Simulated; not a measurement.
# Ni8Cl4Yb2, r2SCAN: a self-consistent calculation at fixed positions

Program: an electronic-structure code (development build), plane waves with its own PAW datasets. The cell is a known structure type with other elements put in, at an estimated volume. It was generated, and needn't be a real material.

## Input

Lengths are in Å, energies in eV and positions fractional. Keys for the starting density, mixing and convergence are left out.

```yaml
crystal:
  lattice:
    - [7.477402, 0.0, 0.0]
    - [0.0, 7.477402, 0.0]
    - [0.0, 0.0, 3.804173]
  atoms:
    - { symbol: Ni, position: [0.3367, 0.0867, 0.0] }
    - { symbol: Ni, position: [0.4133, 0.8367, 0.5] }
    - { symbol: Ni, position: [0.6633, 0.9133, 0.0] }
    - { symbol: Ni, position: [0.5867, 0.1633, 0.5] }
    - { symbol: Ni, position: [0.8367, 0.4133, 0.5] }
    - { symbol: Ni, position: [0.9133, 0.6633, 0.0] }
    - { symbol: Ni, position: [0.1633, 0.5867, 0.5] }
    - { symbol: Ni, position: [0.0867, 0.3367, 0.0] }
    - { symbol: Cl, position: [0.2126, 0.7874, 0.0] }
    - { symbol: Cl, position: [0.7126, 0.7126, 0.5] }
    - { symbol: Cl, position: [0.7874, 0.2126, 0.0] }
    - { symbol: Cl, position: [0.2874, 0.2874, 0.5] }
    - { symbol: Yb, position: [0.0, 0.0, 0.5] }
    - { symbol: Yb, position: [0.5, 0.5, 0.0] }
kpoints:
  mp_grid: { grid: [3, 3, 5], shift: [0.0, 0.0, 0.5] }
magnetization:
  spin_polarized: false
scf:
  occupations: { method: fermi_dirac, width: 0.0537 }
  lower_state_search: standard
hamiltonian:
  pseudopotentials: { kind: paw }
  xc: r2scan
basis:
  ecutwfc: 500
```

## Result

- Free energy: -78707.7729 eV per cell, -5621.9838 eV per atom (its zero depends on the PAW datasets)
- Energy extrapolated to zero smearing: -78707.6779 eV per cell
- Valence electrons: 220
- k-points at the start of the run: 9
- Spin: not polarised

Electrons near each atom are the smooth valence density's integral over a sphere (radii in Å: Ni 1.38, Cl 1.28, Yb 1.40). The spheres may overlap, only waves up to 11 Å⁻¹ are summed, and the values aren't ionic charges.

| Atom | Electrons |
|---|---|
| Ni 1 | 17.56 |
| Ni 2 | 17.56 |
| Ni 3 | 17.56 |
| Ni 4 | 17.56 |
| Ni 5 | 17.56 |
| Ni 6 | 17.56 |
| Ni 7 | 17.56 |
| Ni 8 | 17.56 |
| Cl 9 | 6.41 |
| Cl 10 | 6.41 |
| Cl 11 | 6.41 |
| Cl 12 | 6.41 |
| Yb 13 | 22.03 |
| Yb 14 | 22.03 |

Long-wave Fourier components of the smooth valence density, as its integral over the cell times exp(-iG·r), in electrons:

| h k l | d, Å | Re | Im |
|---|---|---|---|
| 1 1 0 | 5.287 | -15.4 | 0.00 |
| 1 -1 0 | 5.287 | -15.4 | 0.00 |
| 0 2 0 | 3.739 | 21.4 | 0.00 |
| 2 0 0 | 3.739 | 21.4 | 0.00 |
| 0 1 1 | 3.391 | -12.0 | 0.00 |
| 0 1 -1 | 3.391 | -12.0 | 0.00 |
| 1 0 1 | 3.391 | -12.0 | 0.00 |
| 1 0 -1 | 3.391 | -12.0 | 0.00 |
| 1 2 0 | 3.344 | -10.3 | 0.00 |
| 1 -2 0 | 3.344 | 10.3 | 0.00 |
| 2 1 0 | 3.344 | -10.3 | 0.00 |
| 2 -1 0 | 3.344 | 10.3 | 0.00 |
| 1 1 1 | 3.088 | -35.7 | 0.00 |
| 1 1 -1 | 3.088 | -35.7 | 0.00 |

This state isn't known to be the ground state.
